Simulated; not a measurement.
# Cl8Na4Mn2, PBE: a self-consistent calculation at fixed positions

Program: an electronic-structure code (development build), plane waves with its own PAW datasets. The cell is strained, with displaced atoms. It was generated, and needn't be a real material.

## Input

Lengths are in Å, energies in eV and positions fractional. Keys for the starting density, mixing and convergence are left out.

```yaml
crystal:
  lattice:
    - [7.086165, 0.004378, -0.055232]
    - [0.007492, 11.808563, 0.233275]
    - [-0.030764, 0.075923, 3.990315]
  atoms:
    - { symbol: Cl, position: [0.133129, 0.185526, 0.001026] }
    - { symbol: Cl, position: [0.872543, 0.809847, 0.995562] }
    - { symbol: Cl, position: [0.611673, 0.285659, 0.009767] }
    - { symbol: Cl, position: [0.379557, 0.701019, 0.991822] }
    - { symbol: Na, position: [0.411936, 0.171779, 0.546963] }
    - { symbol: Na, position: [0.572707, 0.828965, 0.493526] }
    - { symbol: Na, position: [0.924286, 0.316833, 0.509695] }
    - { symbol: Na, position: [0.076114, 0.670337, 0.494613] }
    - { symbol: Mn, position: [0.993435, 0.017789, 0.977826] }
    - { symbol: Mn, position: [0.491746, 0.498385, 0.003158] }
    - { symbol: Cl, position: [0.261705, 0.948681, 0.513234] }
    - { symbol: Cl, position: [0.77155, 0.053515, 0.503924] }
    - { symbol: Cl, position: [0.74762, 0.538804, 0.559419] }
    - { symbol: Cl, position: [0.251794, 0.462919, 0.515926] }
kpoints:
  mp_grid: { grid: [3, 2, 5], shift: [0.0, 0.5, 0.5] }
magnetization:
  spin_polarized: false
scf:
  occupations: { method: fermi_dirac }
  lower_state_search: "off"
hamiltonian:
  pseudopotentials: { kind: paw }
  xc: pbe
basis:
  ecutwfc: 420
```

## Result

- Free energy: -22393.6172 eV per cell, -1599.5441 eV per atom (its zero depends on the PAW datasets)
- Energy extrapolated to zero smearing: -22393.3407 eV per cell
- Valence electrons: 122
- k-points at the start of the run: 15
- Spin: not polarised

Electrons near each atom are the smooth valence density's integral over a sphere (radii in Å: Cl 1.28, Na 1.40, Mn 1.40). The spheres may overlap, only waves up to 11 Å⁻¹ are summed, and the values aren't ionic charges.

| Atom | Electrons |
|---|---|
| Cl 1 | 6.30 |
| Cl 2 | 6.20 |
| Cl 3 | 6.21 |
| Cl 4 | 6.21 |
| Na 5 | 8.25 |
| Na 6 | 8.23 |
| Na 7 | 8.18 |
| Na 8 | 8.20 |
| Mn 9 | 14.06 |
| Mn 10 | 13.84 |
| Cl 11 | 6.17 |
| Cl 12 | 6.18 |
| Cl 13 | 6.17 |
| Cl 14 | 6.18 |

Long-wave Fourier components of the smooth valence density, as its integral over the cell times exp(-iG·r), in electrons:

| h k l | d, Å | Re | Im |
|---|---|---|---|
| 0 1 0 | 11.802 | 1.70 | -2.13 |
| 1 0 0 | 7.085 | -0.38 | -1.30 |
| 1 1 0 | 6.079 | 20.1 | -0.47 |
| 1 -1 0 | 6.070 | 19.2 | 3.13 |
| 0 2 0 | 5.901 | 8.96 | -4.73 |
| 1 2 0 | 4.538 | -8.63 | -4.84 |
| 1 -2 0 | 4.531 | 9.96 | 3.61 |
| 0 0 1 | 3.988 | -4.96 | 6.33 |
| 0 3 0 | 3.934 | -4.92 | -1.92 |
| 0 1 1 | 3.823 | 2.43 | -0.34 |
| 0 1 -1 | 3.734 | -1.37 | -2.40 |
| 2 0 0 | 3.543 | 21.3 | 4.71 |
| 1 0 -1 | 3.498 | -1.37 | -0.16 |
| 1 0 1 | 3.452 | -1.05 | 0.91 |

This state isn't known to be the ground state.
